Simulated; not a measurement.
# Br2In4Cl4O6, r2SCAN: a self-consistent calculation at fixed positions

Program: an electronic-structure code (development build), plane waves with its own PAW datasets. The cell is a known structure type with other elements put in, then strained and with its atoms displaced. It was generated, and needn't be a real material.

## Input

Lengths are in Å, energies in eV and positions fractional. Keys for the starting density, mixing and convergence are left out.

```yaml
crystal:
  lattice:
    - [6.414513, 0.000165, 0.000143]
    - [0.835319, 6.484548, -0.000266]
    - [2.914994, 2.632029, 6.954262]
  atoms:
    - { symbol: Br, position: [0.237076, 0.244608, 0.752275] }
    - { symbol: Br, position: [0.774052, 0.762011, 0.237208] }
    - { symbol: In, position: [0.712357, 0.557926, 0.734049] }
    - { symbol: In, position: [0.285652, 0.45049, 0.257201] }
    - { symbol: In, position: [0.271926, 0.823918, 0.532529] }
    - { symbol: In, position: [0.729534, 0.175036, 0.463896] }
    - { symbol: Cl, position: [0.146613, 0.074846, 0.250975] }
    - { symbol: Cl, position: [0.851279, 0.911804, 0.754401] }
    - { symbol: Cl, position: [0.688561, 0.309896, 0.088229] }
    - { symbol: Cl, position: [0.304652, 0.696648, 0.910422] }
    - { symbol: O, position: [0.522501, 0.337004, 0.708218] }
    - { symbol: O, position: [0.487626, 0.66847, 0.296131] }
    - { symbol: O, position: [0.339315, 0.167282, 0.529401] }
    - { symbol: O, position: [0.663327, 0.842026, 0.466092] }
    - { symbol: O, position: [0.090463, 0.506969, 0.64447] }
    - { symbol: O, position: [0.897939, 0.494965, 0.362765] }
kpoints:
  mp_grid: { grid: [3, 3, 3], shift: [0.5, 0.0, 0.5] }
magnetization:
  spin_polarized: false
scf:
  occupations: { method: fermi_dirac, width: 0.063 }
  lower_state_search: "off"
hamiltonian:
  pseudopotentials: { kind: paw }
  xc: r2scan
basis:
  ecutwfc: 500
```

## Result

- Free energy: -35769.7064 eV per cell, -2235.6067 eV per atom (its zero depends on the PAW datasets)
- Energy extrapolated to zero smearing: -35769.6376 eV per cell
- Valence electrons: 130
- k-points at the start of the run: 14
- Spin: not polarised

Electrons near each atom are the smooth valence density's integral over a sphere (radii in Å: Br 1.40, In 1.40, Cl 1.28, O 0.95). The spheres may overlap, only waves up to 11 Å⁻¹ are summed, and the values aren't ionic charges.

| Atom | Electrons |
|---|---|
| Br 1 | 6.62 |
| Br 2 | 6.62 |
| In 3 | 11.35 |
| In 4 | 11.30 |
| In 5 | 11.26 |
| In 6 | 11.26 |
| Cl 7 | 6.24 |
| Cl 8 | 6.24 |
| Cl 9 | 6.24 |
| Cl 10 | 6.24 |
| O 11 | 5.65 |
| O 12 | 5.64 |
| O 13 | 5.64 |
| O 14 | 5.65 |
| O 15 | 5.62 |
| O 16 | 5.62 |

Long-wave Fourier components of the smooth valence density, as its integral over the cell times exp(-iG·r), in electrons:

| h k l | d, Å | Re | Im |
|---|---|---|---|
| 0 0 1 | 6.954 | -34.1 | -0.18 |
| 0 1 0 | 6.065 | -15.1 | 1.12 |
| 1 0 0 | 5.972 | -11.5 | 0.69 |
| 0 1 1 | 5.672 | -9.66 | -0.54 |
| 1 0 1 | 5.580 | -1.13 | -0.56 |
| 1 1 1 | 4.819 | 6.94 | 0.11 |
| 1 -1 0 | 4.276 | 2.50 | -0.62 |
| 1 1 0 | 4.234 | 3.94 | 0.42 |
| 0 1 -1 | 3.933 | -5.63 | 0.72 |
| 1 0 -1 | 3.913 | 6.39 | -0.50 |
| 1 1 2 | 3.735 | 15.5 | 0.30 |
| 1 -1 -1 | 3.647 | -5.16 | -0.01 |
| 1 -1 1 | 3.639 | 24.9 | 0.30 |
| 0 1 2 | 3.619 | 18.0 | 0.86 |

This state isn't known to be the ground state.
